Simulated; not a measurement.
# Sm2Cs2Cd2Se6, PBE: a self-consistent calculation at fixed positions

Program: an electronic-structure code (development build), plane waves with its own PAW datasets. The cell is strained, with displaced atoms. It was generated, and needn't be a real material.

## Input

Lengths are in Å, energies in eV and positions fractional. Keys for the starting density, mixing and convergence are left out.

```yaml
crystal:
  lattice:
    - [4.368746, 0.021216, 0.021751]
    - [2.145441, -8.017659, -0.081004]
    - [-0.056666, -0.130443, -11.453082]
  atoms:
    - { symbol: Sm, position: [0.945236, 0.016479, 0.988803] }
    - { symbol: Sm, position: [0.931937, 0.012791, 0.492034] }
    - { symbol: Cs, position: [0.620899, 0.537976, 0.76077] }
    - { symbol: Cs, position: [0.321285, 0.433866, 0.2236] }
    - { symbol: Cd, position: [0.465745, 0.038947, 0.720683] }
    - { symbol: Cd, position: [0.485809, 0.954202, 0.232942] }
    - { symbol: Se, position: [0.397667, 0.227828, 0.938667] }
    - { symbol: Se, position: [0.58079, 0.754213, 0.445082] }
    - { symbol: Se, position: [0.684631, 0.748645, 0.038686] }
    - { symbol: Se, position: [0.352981, 0.30608, 0.538598] }
    - { symbol: Se, position: [0.107617, 0.850796, 0.748694] }
    - { symbol: Se, position: [0.916712, 0.08494, 0.26241] }
kpoints:
  mp_grid: { grid: [4, 3, 2], shift: [0.5, 0.5, 0.0] }
magnetization:
  spin_polarized: false
scf:
  occupations: { method: fermi_dirac }
  lower_state_search: "off"
hamiltonian:
  pseudopotentials: { kind: paw }
  xc: pbe
basis:
  ecutwfc: 420
```

## Result

- Free energy: -77158.1947 eV per cell, -6429.8496 eV per atom (its zero depends on the PAW datasets)
- Energy extrapolated to zero smearing: -77157.3578 eV per cell
- Valence electrons: 186
- k-points at the start of the run: 12
- Spin: not polarised

Electrons near each atom are the smooth valence density's integral over a sphere (radii in Å: Sm 1.40, Cs 1.40, Cd 1.40, Se 1.40). The spheres may overlap, only waves up to 11 Å⁻¹ are summed, and the values aren't ionic charges.

| Atom | Electrons |
|---|---|
| Sm 1 | 13.70 |
| Sm 2 | 13.62 |
| Cs 3 | 6.72 |
| Cs 4 | 6.69 |
| Cd 5 | 18.69 |
| Cd 6 | 18.84 |
| Se 7 | 15.07 |
| Se 8 | 14.91 |
| Se 9 | 14.95 |
| Se 10 | 14.86 |
| Se 11 | 15.08 |
| Se 12 | 15.29 |

Long-wave Fourier components of the smooth valence density, as its integral over the cell times exp(-iG·r), in electrons:

| h k l | d, Å | Re | Im |
|---|---|---|---|
| 0 0 1 | 11.450 | -1.20 | 0.84 |
| 0 1 0 | 8.026 | 69.4 | 2.53 |
| 0 1 1 | 6.644 | 5.63 | -3.11 |
| 0 1 -1 | 6.503 | -0.81 | 6.20 |
| 0 0 2 | 5.725 | -1.71 | -0.45 |
| 0 1 2 | 4.712 | -17.9 | -4.70 |
| 0 1 -2 | 4.612 | -20.6 | -4.76 |
| 1 0 0 | 4.225 | -30.2 | 1.05 |
| 1 1 0 | 4.205 | -15.9 | 8.82 |
| 0 2 0 | 4.013 | 10.3 | 4.77 |
| 1 0 -1 | 3.984 | -15.6 | 9.49 |
| 1 1 -1 | 3.952 | 5.92 | 0.76 |
| 1 0 1 | 3.944 | 22.5 | 4.52 |
| 1 1 1 | 3.943 | -18.1 | 3.24 |

This state isn't known to be the ground state.
